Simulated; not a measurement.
# Nd12In, r2SCAN: a self-consistent calculation at fixed positions

Program: an electronic-structure code (development build), plane waves with its own PAW datasets. The system is an isolated atom, molecule or cluster in a periodic box.

## Input

Lengths are in Å, energies in eV and positions fractional. Keys for the starting density, mixing and convergence are left out.

```yaml
crystal:
  lattice:
    - [14.454756, 0.0, 0.0]
    - [0.0, 14.454756, 0.0]
    - [0.0, 0.0, 14.454756]
  atoms:
    - { symbol: Nd, position: [0.325058835, 0.325058835, 0.5] }
    - { symbol: Nd, position: [0.325058835, 0.5, 0.325058835] }
    - { symbol: Nd, position: [0.325058835, 0.674941165, 0.5] }
    - { symbol: Nd, position: [0.325058835, 0.5, 0.674941165] }
    - { symbol: Nd, position: [0.5, 0.325058835, 0.325058835] }
    - { symbol: Nd, position: [0.674941165, 0.325058835, 0.5] }
    - { symbol: Nd, position: [0.5, 0.325058835, 0.674941165] }
    - { symbol: Nd, position: [0.5, 0.674941165, 0.325058835] }
    - { symbol: Nd, position: [0.674941165, 0.5, 0.325058835] }
    - { symbol: In, position: [0.5, 0.5, 0.5] }
    - { symbol: Nd, position: [0.674941165, 0.674941165, 0.5] }
    - { symbol: Nd, position: [0.5, 0.674941165, 0.674941165] }
    - { symbol: Nd, position: [0.674941165, 0.5, 0.674941165] }
kpoints:
  mp_grid: { grid: [1, 1, 1], shift: [0.0, 0.0, 0.0] }
magnetization:
  spin_polarized: false
scf:
  occupations: { method: fermi_dirac }
  lower_state_search: standard
hamiltonian:
  pseudopotentials: { kind: paw }
  xc: r2scan
basis:
  ecutwfc: 500
```

## Result

- Free energy: -93700.8685 eV per cell, -7207.7591 eV per atom (its zero depends on the PAW datasets)
- Energy extrapolated to zero smearing: -93698.4842 eV per cell
- Valence electrons: 181
- k-points at the start of the run: 1
- Spin: not polarised

Electrons near each atom are the smooth valence density's integral over a sphere (radii in Å: Nd 1.40, In 1.40). The spheres may overlap, only waves up to 11 Å⁻¹ are summed, and the values aren't ionic charges.

| Atom | Electrons |
|---|---|
| Nd 1 | 11.50 |
| Nd 2 | 11.50 |
| Nd 3 | 11.50 |
| Nd 4 | 11.50 |
| Nd 5 | 11.50 |
| Nd 6 | 11.50 |
| Nd 7 | 11.50 |
| Nd 8 | 11.50 |
| Nd 9 | 11.50 |
| In 10 | 11.43 |
| Nd 11 | 11.50 |
| Nd 12 | 11.50 |
| Nd 13 | 11.50 |

Long-wave Fourier components of the smooth valence density, as its integral over the cell times exp(-iG·r), in electrons:

| h k l | d, Å | Re | Im |
|---|---|---|---|
| 0 0 1 | 14.455 | -115 | 0.00 |
| 0 1 0 | 14.455 | -115 | 0.00 |
| 1 0 0 | 14.455 | -115 | 0.00 |
| 0 1 1 | 10.221 | 70.4 | 0.00 |
| 0 1 -1 | 10.221 | 70.4 | 0.00 |
| 1 0 1 | 10.221 | 70.4 | 0.00 |
| 1 0 -1 | 10.221 | 70.4 | 0.00 |
| 1 1 0 | 10.221 | 70.4 | 0.00 |
| 1 -1 0 | 10.221 | 70.4 | 0.00 |
| 1 1 1 | 8.345 | -42.9 | 0.00 |
| 1 1 -1 | 8.345 | -42.9 | 0.00 |
| 1 -1 1 | 8.345 | -42.9 | 0.00 |
| 1 -1 -1 | 8.345 | -42.9 | 0.00 |
| 0 0 2 | 7.227 | 3.82 | 0.00 |

This state isn't known to be the ground state.
